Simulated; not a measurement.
# Ru3B2Th, r2SCAN: a self-consistent calculation at fixed positions

Program: an electronic-structure code (development build), plane waves with its own PAW datasets. The cell matches entry 4331431 of the Crystallography Open Database, at 1.032 times its volume per atom.

## Input

Lengths are in Å, energies in eV and positions fractional. Keys for the starting density, mixing and convergence are left out.

```yaml
crystal:
  lattice:
    - [5.58719, 0.0, 0.0]
    - [-2.793595, 4.83865, 0.0]
    - [0.0, 0.0, 3.102872]
  atoms:
    - { symbol: Ru, position: [0.5, 0.0, 0.5] }
    - { symbol: Ru, position: [0.5, 0.5, 0.5] }
    - { symbol: Ru, position: [0.0, 0.5, 0.5] }
    - { symbol: B, position: [0.3333, 0.6667, 0.0] }
    - { symbol: B, position: [0.6666, 0.3333, 0.0] }
    - { symbol: Th, position: [0.0, 0.0, 0.0] }
kpoints:
  mp_grid: { grid: [4, 4, 6], shift: [0.0, 0.0, 0.5] }
magnetization:
  spin_polarized: false
scf:
  occupations: { method: cold, width: 0.0842 }
  lower_state_search: "off"
hamiltonian:
  pseudopotentials: { kind: paw }
  xc: r2scan
basis:
  ecutwfc: 500
```

## Result

- Free energy: -31232.9780 eV per cell, -5205.4963 eV per atom (its zero depends on the PAW datasets)
- Energy extrapolated to zero smearing: -31232.9819 eV per cell
- Valence electrons: 66
- k-points at the start of the run: 21
- Spin: not polarised

Electrons near each atom are the smooth valence density's integral over a sphere (radii in Å: Ru 1.40, B 1.15, Th 1.40). The spheres may overlap, only waves up to 11 Å⁻¹ are summed, and the values aren't ionic charges.

| Atom | Electrons |
|---|---|
| Ru 1 | 15.45 |
| Ru 2 | 15.45 |
| Ru 3 | 15.45 |
| B 4 | 3.01 |
| B 5 | 3.01 |
| Th 6 | 8.64 |

Long-wave Fourier components of the smooth valence density, as its integral over the cell times exp(-iG·r), in electrons:

| h k l | d, Å | Re | Im |
|---|---|---|---|
| 0 1 0 | 4.839 | -7.77 | 0.00 |
| 1 0 0 | 4.839 | -7.77 | 0.00 |
| 1 -1 0 | 4.839 | -7.77 | 0.00 |
| 0 0 1 | 3.103 | -22.9 | 0.00 |
| 1 1 0 | 2.794 | -3.57 | 0.00 |
| 1 -2 0 | 2.794 | -3.57 | 0.00 |
| 2 -1 0 | 2.794 | -3.57 | 0.00 |
| 0 1 1 | 2.612 | 10.0 | 0.00 |
| 0 1 -1 | 2.612 | 10.0 | 0.00 |
| 1 0 1 | 2.612 | 10.0 | 0.00 |
| 1 0 -1 | 2.612 | 10.0 | 0.00 |
| 1 -1 1 | 2.612 | 10.0 | 0.00 |
| 1 -1 -1 | 2.612 | 10.0 | 0.00 |
| 0 2 0 | 2.419 | 24.1 | 0.00 |

This state isn't known to be the ground state.
